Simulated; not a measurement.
# Ce3PrC8, r2SCAN: a self-consistent calculation at fixed positions

Program: an electronic-structure code (development build), plane waves with its own PAW datasets. The cell is a crystal's, with a point defect. It was generated, and needn't be a real material.

## Input

Lengths are in Å, energies in eV and positions fractional. Keys for the starting density, mixing and convergence are left out.

```yaml
crystal:
  lattice:
    - [1.938028, 2.061064, 3.442239]
    - [5.627159, -2.069231, -3.325521]
    - [1.836399, 6.138778, -3.354865]
  atoms:
    - { symbol: Ce, position: [0.992242, 0.002878, 0.977499] }
    - { symbol: Ce, position: [0.500556, 0.499431, 0.013777] }
    - { symbol: Pr, position: [0.730457, 0.245862, 0.502751] }
    - { symbol: Ce, position: [0.268702, 0.742316, 0.500402] }
    - { symbol: C, position: [0.242239, 0.155708, 0.305878] }
    - { symbol: C, position: [0.752675, 0.665466, 0.284868] }
    - { symbol: C, position: [0.008111, 0.401668, 0.801876] }
    - { symbol: C, position: [0.475061, 0.89849, 0.794341] }
    - { symbol: C, position: [0.501387, 0.095809, 0.200027] }
    - { symbol: C, position: [0.00269, 0.607815, 0.193954] }
    - { symbol: C, position: [0.236684, 0.351266, 0.701802] }
    - { symbol: C, position: [0.759792, 0.855688, 0.704194] }
kpoints:
  mp_grid: { grid: [4, 3, 3], shift: [0.0, 0.0, 0.5] }
magnetization:
  spin_polarized: false
scf:
  occupations: { method: cold, width: 0.0582 }
  lower_state_search: standard
hamiltonian:
  pseudopotentials: { kind: paw }
  xc: r2scan
total_charge: -1
basis:
  ecutwfc: 500
```

## Result

- Free energy: -28720.2786 eV per cell, -2393.3566 eV per atom (its zero depends on the PAW datasets)
- Energy extrapolated to zero smearing: -28720.2753 eV per cell
- Valence electrons: 82
- k-points at the start of the run: 19
- Spin: not polarised

Electrons near each atom are the smooth valence density's integral over a sphere (radii in Å: Ce 1.40, Pr 1.40, C 1.06). The spheres may overlap, only waves up to 11 Å⁻¹ are summed, and the values aren't ionic charges.

| Atom | Electrons |
|---|---|
| Ce 1 | 9.26 |
| Ce 2 | 9.24 |
| Pr 3 | 10.35 |
| Ce 4 | 9.24 |
| C 5 | 3.86 |
| C 6 | 4.06 |
| C 7 | 4.19 |
| C 8 | 3.92 |
| C 9 | 3.86 |
| C 10 | 4.04 |
| C 11 | 4.21 |
| C 12 | 3.91 |

Long-wave Fourier components of the smooth valence density, as its integral over the cell times exp(-iG·r), in electrons:

| h k l | d, Å | Re | Im |
|---|---|---|---|
| 0 0 1 | 7.005 | -0.78 | 0.81 |
| 0 1 0 | 6.627 | 0.25 | -0.90 |
| 0 1 1 | 5.397 | 0.12 | 3.14 |
| 0 1 -1 | 4.387 | -0.80 | -0.18 |
| 1 0 0 | 4.330 | -1.16 | 0.75 |
| 1 0 1 | 4.016 | 2.31 | 1.35 |
| 1 -1 0 | 3.984 | -0.96 | 1.07 |
| 1 -1 1 | 3.525 | 6.66 | -0.66 |
| 0 0 2 | 3.503 | 5.70 | -0.05 |
| 1 0 -1 | 3.422 | 0.98 | -2.07 |
| 1 -1 -1 | 3.405 | 28.0 | 0.04 |
| 0 1 2 | 3.397 | -0.02 | 0.98 |
| 1 1 1 | 3.351 | -0.78 | 0.24 |
| 1 1 0 | 3.348 | 5.72 | 0.93 |

This state isn't known to be the ground state.
